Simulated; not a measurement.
# Sb8Ru4, r2SCAN: a self-consistent calculation at fixed positions

Program: an electronic-structure code (development build), plane waves with its own PAW datasets. The cell is a slab in vacuum. It was generated, and needn't be a real material.

## Input

Lengths are in Å, energies in eV and positions fractional. Keys for the starting density, mixing and convergence are left out.

```yaml
crystal:
  lattice:
    - [6.623905, 0.0, 0.0]
    - [-0.404222, 10.361356, 0.0]
    - [0.0, 0.0, 20.04025317]
  atoms:
    - { symbol: Sb, position: [0.938167, 0.459679, 0.44657082] }
    - { symbol: Sb, position: [0.902894, 0.895172, 0.4670885] }
    - { symbol: Sb, position: [0.799092, 0.212834, 0.53052122] }
    - { symbol: Sb, position: [0.851667, 0.639748, 0.57344091] }
    - { symbol: Sb, position: [0.345133, 0.290054, 0.5188379] }
    - { symbol: Sb, position: [0.309302, 0.578262, 0.57585366] }
    - { symbol: Sb, position: [0.413937, 0.531809, 0.42414634] }
    - { symbol: Sb, position: [0.430273, 0.818796, 0.50036726] }
    - { symbol: Ru, position: [0.643401, 0.463752, 0.52177519] }
    - { symbol: Ru, position: [0.019936, 0.40468, 0.5731767] }
    - { symbol: Ru, position: [0.729187, 0.671653, 0.44666147] }
    - { symbol: Ru, position: [0.121985, 0.682039, 0.47590039] }
kpoints:
  mp_grid: { grid: [3, 2, 1], shift: [0.5, 0.5, 0.0] }
magnetization:
  spin_polarized: false
scf:
  occupations: { method: gaussian, width: 0.0176 }
  lower_state_search: "off"
hamiltonian:
  pseudopotentials: { kind: paw }
  xc: r2scan
efield:
  axis: 3
  dipole_correction: true
basis:
  ecutwfc: 500
```

## Result

- Free energy: -75548.6224 eV per cell, -6295.7185 eV per atom (its zero depends on the PAW datasets)
- Energy extrapolated to zero smearing: -75548.6223 eV per cell
- Valence electrons: 184
- k-points at the start of the run: 3
- Spin: not polarised

Electrons near each atom are the smooth valence density's integral over a sphere (radii in Å: Sb 1.40, Ru 1.40). The spheres may overlap, only waves up to 11 Å⁻¹ are summed, and the values aren't ionic charges.

| Atom | Electrons |
|---|---|
| Sb 1 | 13.32 |
| Sb 2 | 13.04 |
| Sb 3 | 13.02 |
| Sb 4 | 13.28 |
| Sb 5 | 13.05 |
| Sb 6 | 13.21 |
| Sb 7 | 13.23 |
| Sb 8 | 13.09 |
| Ru 9 | 15.58 |
| Ru 10 | 15.25 |
| Ru 11 | 15.37 |
| Ru 12 | 15.48 |

Long-wave Fourier components of the smooth valence density, as its integral over the cell times exp(-iG·r), in electrons:

| h k l | d, Å | Re | Im |
|---|---|---|---|
| 0 0 1 | 20.040 | -172 | 4.85 |
| 0 1 0 | 10.361 | -73.4 | 26.2 |
| 0 0 2 | 10.020 | 140 | -7.68 |
| 0 1 1 | 9.204 | 75.1 | -29.3 |
| 0 1 -1 | 9.204 | 57.3 | -18.9 |
| 0 1 2 | 7.203 | -64.1 | 27.2 |
| 0 1 -2 | 7.203 | -29.8 | 9.48 |
| 0 0 3 | 6.680 | -96.9 | 7.37 |
| 1 0 0 | 6.619 | 13.2 | 13.8 |
| 1 0 1 | 6.285 | -9.43 | -9.34 |
| 1 0 -1 | 6.285 | -14.0 | -17.7 |
| 1 -1 0 | 5.679 | -1.99 | 3.46 |
| 0 1 3 | 5.614 | 45.6 | -20.8 |
| 0 1 -3 | 5.614 | -2.70 | -0.58 |

This state isn't known to be the ground state.
